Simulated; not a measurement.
# O2NaAu, r2SCAN: a self-consistent calculation at fixed positions

Program: an electronic-structure code (development build), plane waves with its own PAW datasets. The cell is a known structure type with other elements put in, then strained and with its atoms displaced. It was generated, and needn't be a real material.

## Input

Lengths are in Å, energies in eV and positions fractional. Keys for the starting density, mixing and convergence are left out.

```yaml
crystal:
  lattice:
    - [1.536886, 2.77398, 0.003928]
    - [-1.70207, 2.869349, -0.04547]
    - [0.136163, -1.920487, 5.201949]
  atoms:
    - { symbol: O, position: [0.369685, 0.177875, 0.72521] }
    - { symbol: O, position: [0.82945, 0.728046, 0.269144] }
    - { symbol: Na, position: [0.445171, 0.468391, 0.471331] }
    - { symbol: Au, position: [0.049977, 0.994024, 0.942153] }
kpoints:
  mp_grid: { grid: [7, 6, 4], shift: [0.0, 0.5, 0.5] }
magnetization:
  spin_polarized: false
scf:
  occupations: { method: gaussian, width: 0.0202 }
  lower_state_search: "off"
hamiltonian:
  pseudopotentials: { kind: paw }
  xc: r2scan
basis:
  ecutwfc: 500
```

## Result

- Free energy: -15784.3147 eV per cell, -3946.0787 eV per atom (its zero depends on the PAW datasets)
- Energy extrapolated to zero smearing: -15784.3144 eV per cell
- Valence electrons: 40
- k-points at the start of the run: 84
- Spin: not polarised

Electrons near each atom are the smooth valence density's integral over a sphere (radii in Å: O 0.95, Na 1.40, Au 1.40). The spheres may overlap, only waves up to 11 Å⁻¹ are summed, and the values aren't ionic charges.

| Atom | Electrons |
|---|---|
| O 1 | 5.61 |
| O 2 | 5.50 |
| Na 3 | 9.12 |
| Au 4 | 17.74 |

Long-wave Fourier components of the smooth valence density, as the integral over the cell of the density times exp(-iG·r), in electrons:

| h k l | d, Å | Re | Im |
|---|---|---|---|
| 0 0 1 | 5.186 | 5.46 | 4.07 |
| 0 1 0 | 2.813 | 5.84 | -0.44 |
| 1 1 -1 | 2.779 | 3.52 | -9.09 |
| 0 1 -1 | 2.729 | 8.51 | -5.58 |
| 1 0 0 | 2.704 | 3.22 | -4.85 |
| 1 1 0 | 2.638 | 7.68 | 3.09 |
| 0 0 2 | 2.593 | 5.73 | 8.71 |
| 1 0 -1 | 2.566 | 7.85 | -0.66 |
| 1 1 -2 | 2.297 | 16.8 | -8.80 |
| 0 1 1 | 2.277 | 19.6 | 7.55 |
| 1 0 1 | 2.258 | 19.4 | -0.64 |
| 0 1 -2 | 2.149 | 1.41 | -4.03 |
| 1 1 1 | 2.075 | 4.47 | -3.29 |
| 1 0 -2 | 2.036 | 0.17 | -7.68 |

This state isn't known to be the ground state.
